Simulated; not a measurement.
# Ba2TiClO2, PBEsol with spin-orbit coupling: a self-consistent calculation at fixed positions

Program: an electronic-structure code (development build), plane waves with its own PAW datasets. The cell is a known structure type with other elements put in, at an estimated volume. It was generated, and needn't be a real material.

## Input

Lengths are in Å, energies in eV and positions fractional. Keys for the starting density, mixing and convergence are left out.

```yaml
crystal:
  lattice:
    - [2.150212, 3.724275, 0.0]
    - [-2.150212, 3.724275, 0.0]
    - [0.0, -2.48285, 9.604682]
  atoms:
    - { symbol: Ba, position: [0.255, 0.255, 0.765] }
    - { symbol: Ba, position: [0.745, 0.745, 0.235] }
    - { symbol: Ti, position: [0.5, 0.5, 0.5], spin: 1, spin_axis: [0.0, -0.25028, 0.96817] }
    - { symbol: Cl, position: [0.0, 0.0, 0.0] }
    - { symbol: O, position: [0.437, 0.437, 0.311] }
    - { symbol: O, position: [0.563, 0.563, 0.689] }
kpoints:
  mp_grid: { grid: [5, 5, 2], shift: [0.5, 0.5, 0.0] }
magnetization:
  noncollinear: true
  spin_orbit: true
scf:
  occupations: { method: fermi_dirac }
hamiltonian:
  pseudopotentials: { kind: paw_fr }
  xc: pbesol
basis:
  ecutwfc: 420
```

## Result

- Free energy: -16399.6592 eV per cell, -2733.2765 eV per atom (its zero depends on the PAW datasets)
- Energy extrapolated to zero smearing: -16399.6231 eV per cell
- Valence electrons: 51
- k-points at the start of the run: 18
- Spin: spinor wavefunctions
- Total spin moment of the cell: about (0.0, -0.2, 1.0) μB

Electrons near each atom are the smooth valence density's integral over a sphere (radii in Å: Ba 1.40, Ti 1.40, Cl 1.28, O 0.95). The spheres may overlap, only waves up to 11 Å⁻¹ are summed, and the values aren't ionic charges. The spin moments are the program's own, under a smooth weight round each atom that overlaps its neighbours', so an atom can show some of a neighbour's spin and they needn't add up to the total.

| Atom | Electrons | Spin moment (x, y, z), μB |
|---|---|---|
| Ba 1 | 7.40 | 0.00, 0.00, 0.01 |
| Ba 2 | 7.40 | 0.00, 0.00, 0.01 |
| Ti 3 | 11.54 | 0.00, -0.14, 0.56 |
| Cl 4 | 6.20 | 0.00, 0.00, 0.00 |
| O 5 | 5.70 | 0.00, -0.01, 0.02 |
| O 6 | 5.70 | 0.00, -0.01, 0.02 |

Long-wave Fourier components of the smooth valence density, as its integral over the cell times exp(-iG·r), in electrons:

| h k l | d, Å | Re | Im |
|---|---|---|---|
| 0 0 1 | 9.605 | -7.55 | 0.00 |
| 0 0 2 | 4.802 | -5.11 | 0.00 |
| 0 1 0 | 3.694 | -13.5 | 0.00 |
| 1 0 0 | 3.694 | -13.5 | 0.00 |
| 1 1 -1 | 3.694 | -13.5 | 0.00 |
| 0 1 -1 | 3.606 | 10.4 | 0.00 |
| 1 0 -1 | 3.606 | 10.4 | 0.00 |
| 1 1 0 | 3.606 | 10.4 | 0.00 |
| 0 1 1 | 3.308 | 19.7 | 0.00 |
| 1 0 1 | 3.308 | 19.7 | 0.00 |
| 1 1 -2 | 3.308 | 19.7 | 0.00 |
| 0 0 3 | 3.202 | 2.58 | 0.00 |
| 0 1 -2 | 3.128 | -1.09 | 0.00 |
| 1 0 -2 | 3.128 | -1.09 | 0.00 |

This state isn't known to be the ground state.
